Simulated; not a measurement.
# Se6Rb4, r2SCAN: a self-consistent calculation at fixed positions

Program: an electronic-structure code (development build), plane waves with its own PAW datasets. The cell is a known structure type with other elements put in, at an estimated volume. It was generated, and needn't be a real material.

## Input

Lengths are in Å, energies in eV and positions fractional. Keys for the starting density, mixing and convergence are left out.

```yaml
crystal:
  lattice:
    - [3.921554, 5.41543, 0.0]
    - [3.921554, -5.41543, 0.0]
    - [0.0, 0.0, -8.110357]
  atoms:
    - { symbol: Se, position: [0.0629, 0.3855, 0.1508] }
    - { symbol: Se, position: [0.9371, 0.6145, 0.6508] }
    - { symbol: Se, position: [0.6145, 0.9371, 0.1508] }
    - { symbol: Se, position: [0.3855, 0.0629, 0.6508] }
    - { symbol: Rb, position: [0.57, 0.43, 0.3167] }
    - { symbol: Rb, position: [0.43, 0.57, 0.8167] }
    - { symbol: Rb, position: [0.1049, 0.8951, 0.0391] }
    - { symbol: Rb, position: [0.8951, 0.1049, 0.5391] }
    - { symbol: Se, position: [0.7947, 0.2053, 0.0] }
    - { symbol: Se, position: [0.2053, 0.7947, 0.5] }
kpoints:
  mp_grid: { grid: [3, 3, 3], shift: [0.5, 0.5, 0.5] }
magnetization:
  spin_polarized: false
scf:
  occupations: { method: fermi_dirac }
  lower_state_search: "off"
hamiltonian:
  pseudopotentials: { kind: paw }
  xc: r2scan
basis:
  ecutwfc: 500
```

## Result

- Free energy: -45989.3226 eV per cell, -4598.9323 eV per atom (its zero depends on the PAW datasets)
- Energy extrapolated to zero smearing: -45989.3223 eV per cell
- Valence electrons: 132
- k-points at the start of the run: 8
- Spin: not polarised

Electrons near each atom are the smooth valence density's integral over a sphere (radii in Å: Se 1.40, Rb 1.40). The spheres may overlap, only waves up to 11 Å⁻¹ are summed, and the values aren't ionic charges.

| Atom | Electrons |
|---|---|
| Se 1 | 15.21 |
| Se 2 | 15.21 |
| Se 3 | 15.21 |
| Se 4 | 15.21 |
| Rb 5 | 7.46 |
| Rb 6 | 7.46 |
| Rb 7 | 7.45 |
| Rb 8 | 7.45 |
| Se 9 | 15.35 |
| Se 10 | 15.35 |

Long-wave Fourier components of the smooth valence density, as its integral over the cell times exp(-iG·r), in electrons:

| h k l | d, Å | Re | Im |
|---|---|---|---|
| 0 1 0 | 6.352 | 11.5 | 0.00 |
| 1 0 0 | 6.352 | 11.5 | 0.00 |
| 1 -1 0 | 5.415 | -36.6 | 0.00 |
| 0 1 1 | 5.001 | -9.21 | -20.6 |
| 0 1 -1 | 5.001 | 9.21 | -20.6 |
| 1 0 1 | 5.001 | 9.21 | 20.6 |
| 1 0 -1 | 5.001 | -9.21 | 20.6 |
| 1 -1 1 | 4.504 | 27.4 | 34.4 |
| 1 -1 -1 | 4.504 | -27.4 | 34.4 |
| 0 0 2 | 4.055 | 11.5 | -45.6 |
| 1 1 0 | 3.922 | -1.21 | 0.00 |
| 0 1 2 | 3.418 | 17.6 | -13.8 |
| 0 1 -2 | 3.418 | 17.6 | 13.8 |
| 1 0 2 | 3.418 | 17.6 | -13.8 |

This state isn't known to be the ground state.
